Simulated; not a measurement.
# Ti2Te2, PBE +U: a self-consistent calculation at fixed positions

Program: an electronic-structure code (development build), plane waves with its own PAW datasets. The cell is a known structure type with other elements put in, at an estimated volume. It was generated, and needn't be a real material.

## Input

Lengths are in Å, energies in eV and positions fractional. Keys for the starting density, mixing and convergence are left out.

```yaml
crystal:
  lattice:
    - [5.97410332, 2.98705166, 2.98705166]
    - [2.98705166, 5.97410332, 2.98705166]
    - [2.98705166, 2.98705166, 5.97410332]
  atoms:
    - { symbol: Ti, position: [0.0, 0.0, 0.0], spin: 2.0 }
    - { symbol: Ti, position: [0.5, 0.5, 0.5], spin: -2.0 }
    - { symbol: Te, position: [0.25, 0.25, 0.25] }
    - { symbol: Te, position: [0.75, 0.75, 0.75] }
kpoints:
  mp_grid: { grid: [5, 5, 5], shift: [0.5, 0.5, 0.5] }
magnetization:
  spin_polarized: true
scf:
  occupations: { method: fermi_dirac }
hamiltonian:
  pseudopotentials: { kind: paw }
  xc: pbe
  hubbard:
    projectors: all-electron-ortho-atomic
    sites: [{ species: Ti, l: d, u_eff: 4.99 }]
basis:
  ecutwfc: 420
```

## Result

- Free energy: -18956.4628 eV per cell, -4739.1157 eV per atom (its zero depends on the PAW datasets)
- Energy extrapolated to zero smearing: -18956.4628 eV per cell
- Valence electrons: 56
- k-points at the start of the run: 63 (the crystal's symmetry wasn't imposed)
- Spin: collinear
- Total spin moment of the cell: about 0.0 μB

Electrons near each atom are the smooth valence density's integral over a sphere (radii in Å: Ti 1.40, Te 1.40). The spheres may overlap, only waves up to 11 Å⁻¹ are summed, and the values aren't ionic charges. The spin moments are the program's own, from other spheres that don't overlap.

| Atom | Electrons | Spin moment, μB |
|---|---|---|
| Ti 1 | 10.51 | 1.76 |
| Ti 2 | 10.51 | -1.76 |
| Te 3 | 14.30 | 0.00 |
| Te 4 | 14.30 | 0.00 |

Long-wave Fourier components of the smooth valence density, as its integral over the cell times exp(-iG·r), in electrons:

| h k l | d, Å | Re | Im |
|---|---|---|---|
| 0 1 1 | 3.449 | -5.17 | 0.00 |
| 1 0 1 | 3.449 | -5.17 | 0.00 |
| 1 1 0 | 3.449 | -5.07 | 0.00 |
| 2 2 2 | 3.449 | -5.16 | 0.00 |
| 1 1 2 | 2.987 | 33.2 | 0.00 |
| 1 2 1 | 2.987 | 33.2 | 0.00 |
| 2 1 1 | 2.987 | 33.2 | 0.00 |
| 0 1 -1 | 2.112 | 23.5 | 0.00 |
| 1 0 -1 | 2.112 | 23.5 | 0.00 |
| 1 -1 0 | 2.112 | 23.2 | 0.00 |
| 2 3 3 | 2.112 | 23.2 | 0.00 |
| 3 2 3 | 2.112 | 23.2 | 0.00 |
| 3 3 2 | 2.112 | 23.5 | 0.00 |
| 0 0 2 | 1.801 | -1.63 | 0.00 |

This state isn't known to be the ground state.
